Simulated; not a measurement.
# PMo, r2SCAN: a self-consistent calculation at fixed positions

Program: an electronic-structure code (development build), plane waves with its own PAW datasets. The cell is a known structure type with other elements put in, at an estimated volume. It was generated, and needn't be a real material.

## Input

Lengths are in Å, energies in eV and positions fractional. Keys for the starting density, mixing and convergence are left out.

```yaml
crystal:
  lattice:
    - [0.0, 2.451386, 2.451386]
    - [2.451386, 0.0, 2.451386]
    - [2.451386, 2.451386, 0.0]
  atoms:
    - { symbol: P, position: [0.0, 0.0, 0.0] }
    - { symbol: Mo, position: [0.5, 0.5, 0.5] }
kpoints:
  mp_grid: { grid: [6, 6, 6], shift: [0.0, 0.0, 0.0] }
magnetization:
  spin_polarized: false
scf:
  occupations: { method: fermi_dirac, width: 0.022 }
  lower_state_search: "off"
hamiltonian:
  pseudopotentials: { kind: paw }
  xc: r2scan
basis:
  ecutwfc: 500
```

## Result

- Free energy: -5726.7828 eV per cell, -2863.3914 eV per atom (its zero depends on the PAW datasets)
- Energy extrapolated to zero smearing: -5726.7808 eV per cell
- Valence electrons: 19
- k-points at the start of the run: 16
- Spin: not polarised

Electrons near each atom are the smooth valence density's integral over a sphere (radii in Å: P 1.39, Mo 1.40). The spheres may overlap, only waves up to 11 Å⁻¹ are summed, and the values aren't ionic charges.

| Atom | Electrons |
|---|---|
| P 1 | 5.23 |
| Mo 2 | 12.90 |

Long-wave Fourier components of the smooth valence density, as the integral over the cell of the density times exp(-iG·r), in electrons:

| h k l | d, Å | Re | Im |
|---|---|---|---|
| 0 0 1 | 2.831 | -5.67 | 0.00 |
| 0 1 0 | 2.831 | -5.67 | 0.00 |
| 1 0 0 | 2.831 | -5.67 | 0.00 |
| 1 1 1 | 2.831 | -5.67 | 0.00 |
| 0 1 1 | 2.451 | 7.02 | 0.00 |
| 1 0 1 | 2.451 | 7.02 | 0.00 |
| 1 1 0 | 2.451 | 7.02 | 0.00 |
| 0 1 -1 | 1.733 | 3.20 | 0.00 |
| 1 0 -1 | 1.733 | 3.20 | 0.00 |
| 1 1 2 | 1.733 | 3.20 | 0.00 |
| 1 -1 0 | 1.733 | 3.20 | 0.00 |
| 1 2 1 | 1.733 | 3.20 | 0.00 |
| 2 1 1 | 1.733 | 3.20 | 0.00 |
| 0 1 2 | 1.478 | -2.34 | 0.00 |

This state isn't known to be the ground state.
